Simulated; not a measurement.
# F6Cs2MnK, r2SCAN: a self-consistent calculation at fixed positions

Program: an electronic-structure code (development build), plane waves with its own PAW datasets. The cell is strained, with displaced atoms. It was generated, and needn't be a real material.

## Input

Lengths are in Å, energies in eV and positions fractional. Keys for the starting density, mixing and convergence are left out.

```yaml
crystal:
  lattice:
    - [0.170131, 6.167089, 0.028881]
    - [6.13138, 0.170131, -0.062383]
    - [3.196484, 3.14744, -4.44284]
  atoms:
    - { symbol: F, position: [0.20372, 0.226813, 0.563391] }
    - { symbol: F, position: [0.802892, 0.785508, 0.420094] }
    - { symbol: F, position: [0.257037, 0.242146, 0.940869] }
    - { symbol: F, position: [0.218877, 0.794799, 0.998677] }
    - { symbol: F, position: [0.851762, 0.804083, 0.950147] }
    - { symbol: F, position: [0.75597, 0.133622, 0.023957] }
    - { symbol: Cs, position: [0.228366, 0.717521, 0.558886] }
    - { symbol: Cs, position: [0.733484, 0.266757, 0.501734] }
    - { symbol: Mn, position: [0.975066, 0.956781, 0.046983] }
    - { symbol: K, position: [0.529348, 0.491731, 0.979829] }
kpoints:
  mp_grid: { grid: [4, 4, 4], shift: [0.0, 0.5, 0.5] }
magnetization:
  spin_polarized: false
scf:
  occupations: { method: methfessel_paxton, width: 0.0588 }
  lower_state_search: "off"
hamiltonian:
  pseudopotentials: { kind: paw }
  xc: r2scan
basis:
  ecutwfc: 500
```

## Result

- Free energy: -21684.5577 eV per cell, -2168.4558 eV per atom (its zero depends on the PAW datasets)
- Energy extrapolated to zero smearing: -21684.5518 eV per cell
- Valence electrons: 84
- k-points at the start of the run: 32
- Spin: not polarised

Electrons near each atom are the smooth valence density's integral over a sphere (radii in Å: F 0.96, Cs 1.40, Mn 1.40, K 1.40). The spheres may overlap, only waves up to 11 Å⁻¹ are summed, and the values aren't ionic charges.

| Atom | Electrons |
|---|---|
| F 1 | 6.72 |
| F 2 | 6.87 |
| F 3 | 6.74 |
| F 4 | 6.81 |
| F 5 | 6.83 |
| F 6 | 6.84 |
| Cs 7 | 6.73 |
| Cs 8 | 6.71 |
| Mn 9 | 17.30 |
| K 10 | 7.91 |

Long-wave Fourier components of the smooth valence density, as its integral over the cell times exp(-iG·r), in electrons:

| h k l | d, Å | Re | Im |
|---|---|---|---|
| 0 1 1 | 5.086 | 17.2 | 0.01 |
| 1 0 0 | 5.080 | 15.0 | 1.82 |
| 1 0 1 | 5.032 | 16.0 | -1.33 |
| 0 1 0 | 4.987 | 14.5 | 3.72 |
| 1 1 1 | 4.468 | 21.8 | 6.11 |
| 0 0 1 | 4.425 | 21.3 | 2.03 |
| 1 -1 0 | 4.227 | 23.0 | -4.31 |
| 1 1 2 | 3.156 | 12.9 | -3.01 |
| 1 1 0 | 3.132 | 12.2 | 13.1 |
| 1 -1 -1 | 3.090 | 11.9 | -3.10 |
| 2 0 1 | 3.080 | 13.5 | 1.50 |
| 0 2 1 | 3.062 | 15.9 | -0.14 |
| 1 -1 1 | 3.024 | 12.3 | -2.65 |
| 1 2 2 | 2.684 | 6.86 | 2.54 |

This state isn't known to be the ground state.
